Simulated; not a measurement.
# Ni2Si2Nb2, r2SCAN: a self-consistent calculation at fixed positions

Program: an electronic-structure code (development build), plane waves with its own PAW datasets. The cell is a known structure type with other elements put in, at an estimated volume. It was generated, and needn't be a real material.

## Input

Lengths are in Å, energies in eV and positions fractional. Keys for the starting density, mixing and convergence are left out.

```yaml
crystal:
  lattice:
    - [3.581436, 0.0, 0.0]
    - [1.790718, -7.369998, 0.0]
    - [0.0, 0.0, -3.413761]
  atoms:
    - { symbol: Ni, position: [0.293, 0.414, 0.75] }
    - { symbol: Ni, position: [0.707, 0.586, 0.25] }
    - { symbol: Si, position: [0.46, 0.08, 0.75] }
    - { symbol: Si, position: [0.54, 0.92, 0.25] }
    - { symbol: Nb, position: [0.099, 0.802, 0.75] }
    - { symbol: Nb, position: [0.901, 0.198, 0.25] }
kpoints:
  mp_grid: { grid: [5, 3, 5], shift: [0.0, 0.5, 0.0] }
magnetization:
  spin_polarized: false
scf:
  occupations: { method: fermi_dirac }
  lower_state_search: "off"
hamiltonian:
  pseudopotentials: { kind: paw }
  xc: r2scan
basis:
  ecutwfc: 500
```

## Result

- Free energy: -22095.8799 eV per cell, -3682.6466 eV per atom (its zero depends on the PAW datasets)
- Energy extrapolated to zero smearing: -22095.8085 eV per cell
- Valence electrons: 70
- k-points at the start of the run: 24
- Spin: not polarised

Electrons near each atom are the smooth valence density's integral over a sphere (radii in Å: Ni 1.38, Si 1.40, Nb 1.40). The spheres may overlap, only waves up to 11 Å⁻¹ are summed, and the values aren't ionic charges.

| Atom | Electrons |
|---|---|
| Ni 1 | 17.40 |
| Ni 2 | 17.40 |
| Si 3 | 4.46 |
| Si 4 | 4.46 |
| Nb 5 | 11.32 |
| Nb 6 | 11.32 |

Long-wave Fourier components of the smooth valence density, as the integral over the cell of the density times exp(-iG·r), in electrons:

| h k l | d, Å | Re | Im |
|---|---|---|---|
| 0 1 0 | 7.370 | -16.3 | 0.00 |
| 0 2 0 | 3.685 | 2.86 | 0.00 |
| 1 0 0 | 3.480 | 1.94 | 0.00 |
| 1 1 0 | 3.480 | 1.94 | 0.00 |
| 0 1 1 | 3.098 | 2.23 | 0.00 |
| 0 1 -1 | 3.098 | -2.23 | 0.00 |
| 1 2 0 | 2.894 | 14.2 | 0.00 |
| 1 -1 0 | 2.894 | 14.2 | 0.00 |
| 0 2 1 | 2.504 | -27.4 | 0.00 |
| 0 2 -1 | 2.504 | 27.4 | 0.00 |
| 0 3 0 | 2.457 | -7.29 | 0.00 |
| 1 0 1 | 2.437 | 29.4 | 0.00 |
| 1 0 -1 | 2.437 | -29.4 | 0.00 |
| 1 1 1 | 2.437 | -29.4 | 0.00 |

This state isn't known to be the ground state. Spin polarisation was switched off, and a magnetic state may lie much lower.
